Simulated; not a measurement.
# Yb2B4, PBE +U: a self-consistent calculation at fixed positions

Program: an electronic-structure code (development build), plane waves with its own PAW datasets. The cell matches entry 1510855 of the Crystallography Open Database, at 1.038 times its volume per atom.

## Input

Lengths are in Å, energies in eV and positions fractional. Keys for the starting density, mixing and convergence are left out.

```yaml
crystal:
  lattice:
    - [1.64549827, 2.8500842, 0.0]
    - [-1.64549827, 2.8500842, 3.77822157]
    - [3.29099653, 0.0, 3.77822157]
  atoms:
    - { symbol: Yb, position: [0.0, 0.0, 0.0], spin: 1.0 }
    - { symbol: Yb, position: [0.5, 0.5, 0.5], spin: 1.0 }
    - { symbol: B, position: [0.25, 0.4167, 0.0833] }
    - { symbol: B, position: [0.75, 0.9167, 0.5833] }
    - { symbol: B, position: [0.24995, 0.08335, 0.41665] }
    - { symbol: B, position: [0.74995, 0.58335, 0.91665] }
kpoints:
  mp_grid: { grid: [6, 4, 4], shift: [0.0, 0.0, 0.0] }
magnetization:
  spin_polarized: true
scf:
  occupations: { method: fermi_dirac }
hamiltonian:
  pseudopotentials: { kind: paw }
  xc: pbe
  hubbard:
    projectors: all-electron-ortho-atomic
    sites: [{ species: Yb, l: f, u_eff: 4.25 }]
basis:
  ecutwfc: 420
```

## Result

- Free energy: -28214.3491 eV per cell, -4702.3915 eV per atom (its zero depends on the PAW datasets)
- Energy extrapolated to zero smearing: -28214.2717 eV per cell
- Valence electrons: 60
- k-points at the start of the run: 52
- Spin: collinear
- Total spin moment of the cell: about 1.1 μB

Electrons near each atom are the smooth valence density's integral over a sphere (radii in Å: Yb 1.40, B 1.15). The spheres may overlap, only waves up to 11 Å⁻¹ are summed, and the values aren't ionic charges. The spin moments are the program's own, from other spheres that don't overlap.

| Atom | Electrons | Spin moment, μB |
|---|---|---|
| Yb 1 | 22.25 | 0.56 |
| Yb 2 | 22.25 | 0.56 |
| B 3 | 2.96 | 0.00 |
| B 4 | 2.96 | 0.00 |
| B 5 | 2.96 | 0.00 |
| B 6 | 2.96 | 0.00 |

Long-wave Fourier components of the smooth valence density, as its integral over the cell times exp(-iG·r), in electrons:

| h k l | d, Å | Re | Im |
|---|---|---|---|
| 0 1 1 | 3.778 | 29.4 | 0.00 |
| 1 0 1 | 2.850 | 29.1 | 0.00 |
| 0 1 -1 | 2.850 | 29.1 | 0.00 |
| 1 1 0 | 2.850 | 29.1 | 0.00 |
| 1 -1 0 | 2.275 | 28.4 | 0.00 |
| 1 1 2 | 2.275 | 28.4 | 0.00 |
| 0 0 2 | 2.275 | 28.4 | 0.00 |
| 0 2 0 | 2.275 | 28.4 | 0.00 |
| 1 0 -1 | 2.275 | 28.4 | 0.00 |
| 1 2 1 | 2.275 | 28.4 | 0.00 |
| 0 2 2 | 1.889 | 23.4 | 0.00 |
| 1 -1 2 | 1.645 | 18.8 | 0.00 |
| 2 1 1 | 1.645 | 18.8 | 0.00 |
| 1 2 -1 | 1.645 | 18.8 | 0.00 |

A later search on this cell and these settings reached a lower state, so the state above isn't the ground state.
